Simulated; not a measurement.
# MnO6MoBa2, r2SCAN: a self-consistent calculation at fixed positions

Program: an electronic-structure code (development build), plane waves with its own PAW datasets. The cell matches entry 1533568 of the Crystallography Open Database, at 0.973 times its volume per atom.

## Input

Lengths are in Å, energies in eV and positions fractional. Keys for the starting density, mixing and convergence are left out.

```yaml
crystal:
  lattice:
    - [0.0, 4.046817, 4.046817]
    - [4.046817, 0.0, 4.046817]
    - [4.046817, 4.046817, 0.0]
  atoms:
    - { symbol: Mn, position: [0.0, 0.0, 0.0] }
    - { symbol: O, position: [0.7357, 0.2643, 0.2643] }
    - { symbol: O, position: [0.2643, 0.7357, 0.2643] }
    - { symbol: O, position: [0.2643, 0.7357, 0.7357] }
    - { symbol: O, position: [0.7357, 0.2643, 0.7357] }
    - { symbol: O, position: [0.2643, 0.2643, 0.7357] }
    - { symbol: O, position: [0.7357, 0.7357, 0.2643] }
    - { symbol: Mo, position: [0.5, 0.5, 0.5] }
    - { symbol: Ba, position: [0.25, 0.25, 0.25] }
    - { symbol: Ba, position: [0.75, 0.75, 0.75] }
kpoints:
  mp_grid: { grid: [4, 4, 4], shift: [0.0, 0.0, 0.0] }
magnetization:
  spin_polarized: true
  magnetic_field: 59.8
scf:
  occupations: { method: fermi_dirac, width: 0.0745 }
hamiltonian:
  pseudopotentials: { kind: paw }
  xc: r2scan
basis:
  ecutwfc: 500
```

## Result

- Free energy: -24223.1708 eV per cell, -2422.3171 eV per atom (its zero depends on the PAW datasets)
- Energy extrapolated to zero smearing: -24223.1631 eV per cell
- Valence electrons: 85
- k-points at the start of the run: 8
- Spin: collinear
- Total spin moment of the cell: about 4.9 μB

Electrons near each atom are the smooth valence density's integral over a sphere (radii in Å: Mn 1.40, O 0.95, Mo 1.40, Ba 1.40). The spheres may overlap, only waves up to 11 Å⁻¹ are summed, and the values aren't ionic charges. The spin moments are the program's own, from other spheres that don't overlap.

| Atom | Electrons | Spin moment, μB |
|---|---|---|
| Mn 1 | 14.30 | 4.09 |
| O 2 | 5.77 | 0.04 |
| O 3 | 5.77 | 0.04 |
| O 4 | 5.77 | 0.04 |
| O 5 | 5.77 | 0.04 |
| O 6 | 5.77 | 0.04 |
| O 7 | 5.77 | 0.04 |
| Mo 8 | 13.88 | 0.06 |
| Ba 9 | 7.40 | 0.00 |
| Ba 10 | 7.40 | 0.00 |

Long-wave Fourier components of the smooth valence density, as its integral over the cell times exp(-iG·r), in electrons:

| h k l | d, Å | Re | Im |
|---|---|---|---|
| 0 0 1 | 4.673 | -0.78 | 0.00 |
| 0 1 0 | 4.673 | -0.78 | 0.00 |
| 1 0 0 | 4.673 | -0.78 | 0.00 |
| 1 1 1 | 4.673 | -0.78 | 0.00 |
| 0 1 1 | 4.047 | 21.4 | 0.00 |
| 1 0 1 | 4.047 | 21.4 | 0.00 |
| 1 1 0 | 4.047 | 21.4 | 0.00 |
| 0 1 -1 | 2.861 | 14.9 | 0.00 |
| 1 0 -1 | 2.861 | 14.9 | 0.00 |
| 1 1 2 | 2.861 | 14.9 | 0.00 |
| 1 2 1 | 2.861 | 14.9 | 0.00 |
| 1 -1 0 | 2.861 | 14.9 | 0.00 |
| 2 1 1 | 2.861 | 14.9 | 0.00 |
| 0 1 2 | 2.440 | 3.86 | 0.00 |

This state isn't known to be the ground state.
